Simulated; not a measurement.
# V2O2I2, PBE +U: a self-consistent calculation at fixed positions

Program: an electronic-structure code (development build), plane waves with its own PAW datasets. The cell is a known structure type with other elements put in, then strained and with its atoms displaced. It was generated, and needn't be a real material.

## Input

Lengths are in Å, energies in eV and positions fractional. Keys for the starting density, mixing and convergence are left out.

```yaml
crystal:
  lattice:
    - [3.895655, -0.009955, -0.009513]
    - [-0.009955, 3.955286, -0.037966]
    - [-0.018044, -0.072009, 7.431455]
  atoms:
    - { symbol: V, position: [0.94678, 0.477327, 0.136012] }
    - { symbol: V, position: [0.525855, 0.967186, 0.833516] }
    - { symbol: O, position: [0.963771, 0.993727, 0.994245] }
    - { symbol: O, position: [0.546592, 0.534164, 0.02455] }
    - { symbol: I, position: [0.958271, 0.473854, 0.647575] }
    - { symbol: I, position: [0.471194, 0.995097, 0.362009] }
kpoints:
  mp_grid: { grid: [5, 5, 3], shift: [0.5, 0.5, 0.5] }
magnetization:
  spin_polarized: true
scf:
  occupations: { method: methfessel_paxton, width: 0.2619 }
hamiltonian:
  pseudopotentials: { kind: paw }
  xc: pbe
  hubbard:
    projectors: all-electron-ortho-atomic
    sites: [{ species: V, l: d, u: 2.71, j: 0.47 }]
basis:
  ecutwfc: 420
```

## Result

- Free energy: -21982.5356 eV per cell, -3663.7559 eV per atom (its zero depends on the PAW datasets)
- Energy extrapolated to zero smearing: -21982.5402 eV per cell
- Valence electrons: 72
- k-points at the start of the run: 38
- Spin: collinear
- Total spin moment of the cell: about 4.0 μB

Electrons near each atom are the smooth valence density's integral over a sphere (radii in Å: V 1.40, O 0.95, I 1.40). The spheres may overlap, only waves up to 11 Å⁻¹ are summed, and the values aren't ionic charges. The spin moments are the program's own, from other spheres that don't overlap.

| Atom | Electrons | Spin moment, μB |
|---|---|---|
| V 1 | 12.14 | 1.39 |
| V 2 | 11.64 | 1.78 |
| O 3 | 5.58 | -0.12 |
| O 4 | 5.66 | -0.10 |
| I 5 | 15.15 | -0.05 |
| I 6 | 15.14 | -0.05 |

Long-wave Fourier components of the smooth valence density, as its integral over the cell times exp(-iG·r), in electrons:

| h k l | d, Å | Re | Im |
|---|---|---|---|
| 0 0 1 | 7.430 | 5.89 | 1.18 |
| 0 1 0 | 3.955 | 0.21 | 0.28 |
| 1 0 0 | 3.896 | -0.57 | 8.36 |
| 0 0 2 | 3.715 | -1.36 | -1.94 |
| 0 1 -1 | 3.519 | -1.24 | 4.70 |
| 0 1 1 | 3.463 | -2.56 | -0.26 |
| 1 0 -1 | 3.457 | 4.73 | 0.60 |
| 1 0 1 | 3.443 | -0.85 | 8.84 |
| 1 -1 0 | 2.782 | -25.2 | -0.53 |
| 1 1 0 | 2.768 | -24.6 | -10.7 |
| 0 1 -2 | 2.734 | 2.55 | -32.8 |
| 1 0 -2 | 2.695 | -3.63 | 30.2 |
| 0 1 2 | 2.682 | -5.23 | 33.8 |
| 1 0 2 | 2.682 | 7.59 | -28.6 |

This state isn't known to be the ground state.
